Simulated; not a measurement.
# Cu2Al2O4, PBE +U: a self-consistent calculation at fixed positions

Program: an electronic-structure code (development build), plane waves with its own PAW datasets. The cell matches entry 1531583 of the Crystallography Open Database, at 1.009 times its volume per atom.

## Input

Lengths are in Å, energies in eV and positions fractional. Keys for the starting density, mixing and convergence are left out.

```yaml
crystal:
  lattice:
    - [2.82725065, 0.0, 0.0]
    - [-1.41362532, 2.44847528, 0.0]
    - [0.0, 0.0, 11.30569293]
  atoms:
    - { symbol: Cu, position: [0.3333, 0.6667, 0.25] }
    - { symbol: Cu, position: [0.6666, 0.3333, 0.75] }
    - { symbol: Al, position: [0.0, 0.0, 0.0] }
    - { symbol: Al, position: [0.0, 0.0, 0.5] }
    - { symbol: O, position: [0.3333, 0.6667, 0.0843] }
    - { symbol: O, position: [0.6666, 0.3333, 0.5843] }
    - { symbol: O, position: [0.3333, 0.6667, 0.4157] }
    - { symbol: O, position: [0.6667, 0.3334, 0.9157] }
kpoints:
  mp_grid: { grid: [7, 7, 2], shift: [0.0, 0.0, 0.5] }
magnetization:
  spin_polarized: false
scf:
  occupations: { method: fermi_dirac }
hamiltonian:
  pseudopotentials: { kind: paw }
  xc: pbe
  hubbard:
    projectors: all-electron-ortho-atomic
    sites: [{ species: Cu, l: d, u_eff: 4.41 }]
basis:
  ecutwfc: 420
```

## Result

- Free energy: -16600.3596 eV per cell, -2075.0449 eV per atom (its zero depends on the PAW datasets)
- Energy extrapolated to zero smearing: -16600.3596 eV per cell
- Valence electrons: 68
- k-points at the start of the run: 49
- Spin: not polarised

Electrons near each atom are the smooth valence density's integral over a sphere (radii in Å: Cu 1.40, Al 1.40, O 0.95). The spheres may overlap, only waves up to 11 Å⁻¹ are summed, and the values aren't ionic charges.

| Atom | Electrons |
|---|---|
| Cu 1 | 18.93 |
| Cu 2 | 18.93 |
| Al 3 | 4.13 |
| Al 4 | 4.13 |
| O 5 | 5.88 |
| O 6 | 5.88 |
| O 7 | 5.88 |
| O 8 | 5.88 |

Eigenvalues of the Hubbard occupation matrices (for one spin):

- Cu 1 3d: 0.89 0.99 0.99 1.00 1.00
- Cu 2 3d: 0.89 0.99 0.99 1.00 1.00

Long-wave Fourier components of the smooth valence density, as its integral over the cell times exp(-iG·r), in electrons:

| h k l | d, Å | Re | Im |
|---|---|---|---|
| 0 0 2 | 5.653 | -20.3 | 0.00 |
| 0 0 4 | 2.826 | 20.2 | 0.00 |
| 0 1 0 | 2.449 | -20.6 | 0.00 |
| 1 0 0 | 2.449 | -20.6 | -0.01 |
| 1 -1 0 | 2.449 | -20.6 | -0.01 |
| 0 1 1 | 2.393 | 29.0 | 0.00 |
| 0 1 -1 | 2.393 | -29.0 | 0.00 |
| 1 0 1 | 2.393 | -29.0 | -0.01 |
| 1 0 -1 | 2.393 | 29.0 | 0.01 |
| 1 -1 1 | 2.393 | 29.0 | 0.01 |
| 1 -1 -1 | 2.393 | -29.0 | -0.01 |
| 0 1 2 | 2.247 | 8.98 | 0.00 |
| 0 1 -2 | 2.247 | 8.98 | 0.00 |
| 1 0 2 | 2.247 | 8.99 | 0.01 |

This state isn't known to be the ground state.
